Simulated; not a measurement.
# EuF2, LDA +U with spin-orbit coupling: a self-consistent calculation at fixed positions

Program: an electronic-structure code (development build), plane waves with its own PAW datasets. The cell is a known structure type with other elements put in, at an estimated volume. It was generated, and needn't be a real material.

## Input

Lengths are in Å, energies in eV and positions fractional. Keys for the starting density, mixing and convergence are left out.

```yaml
crystal:
  lattice:
    - [0.0, 2.94063194, 2.94063194]
    - [2.94063194, 0.0, 2.94063194]
    - [2.94063194, 2.94063194, 0.0]
  atoms:
    - { symbol: Eu, position: [0.0, 0.0, 0.0] }
    - { symbol: F, position: [0.25, 0.25, 0.25] }
    - { symbol: F, position: [0.75, 0.75, 0.75] }
kpoints:
  mp_grid: { grid: [5, 5, 5], shift: [0.0, 0.0, 0.0] }
magnetization:
  noncollinear: true
  spin_orbit: true
scf:
  occupations: { method: fermi_dirac }
hamiltonian:
  pseudopotentials: { kind: paw_fr }
  xc: lda
  hubbard:
    projectors: all-electron-ortho-atomic
    sites: [{ species: Eu, l: f, u_eff: 5.78 }]
basis:
  ecutwfc: 420
```

## Result

- Free energy: -10160.5785 eV per cell, -3386.8595 eV per atom (its zero depends on the PAW datasets)
- Energy extrapolated to zero smearing: -10160.5054 eV per cell
- Valence electrons: 31
- k-points at the start of the run: 10
- Spin: spinor wavefunctions, with every site's spin moment under 0.01 μB

Electrons near each atom are the smooth valence density's integral over a sphere (radii in Å: Eu 1.40, F 0.96). The spheres may overlap, only waves up to 11 Å⁻¹ are summed, and the values aren't ionic charges.

| Atom | Electrons |
|---|---|
| Eu 1 | 14.64 |
| F 2 | 6.67 |
| F 3 | 6.67 |

Eigenvalues of the Hubbard occupation matrices (spin and orbital together):

- Eu 1 4f: 0.00 0.00 0.00 0.00 0.01 0.01 0.30 0.30 1.00 1.00 1.00 1.00 1.00 1.00

Long-wave Fourier components of the smooth valence density, as its integral over the cell times exp(-iG·r), in electrons:

| h k l | d, Å | Re | Im |
|---|---|---|---|
| 0 0 1 | 3.396 | 10.7 | 0.00 |
| 0 1 0 | 3.396 | 10.7 | 0.00 |
| 1 0 0 | 3.396 | 10.7 | 0.00 |
| 1 1 1 | 3.396 | 10.7 | 0.00 |
| 0 1 1 | 2.941 | -1.33 | 0.00 |
| 1 0 1 | 2.941 | -1.33 | 0.00 |
| 1 1 0 | 2.941 | -1.33 | 0.00 |
| 0 1 -1 | 2.079 | 14.7 | 0.00 |
| 1 0 -1 | 2.079 | 14.7 | 0.00 |
| 1 1 2 | 2.079 | 14.7 | 0.00 |
| 1 2 1 | 2.079 | 14.7 | 0.00 |
| 1 -1 0 | 2.079 | 14.7 | 0.00 |
| 2 1 1 | 2.079 | 14.7 | 0.00 |
| 0 1 2 | 1.773 | 4.82 | 0.00 |

A later search on this cell and these settings reached a lower state, so the state above isn't the ground state.
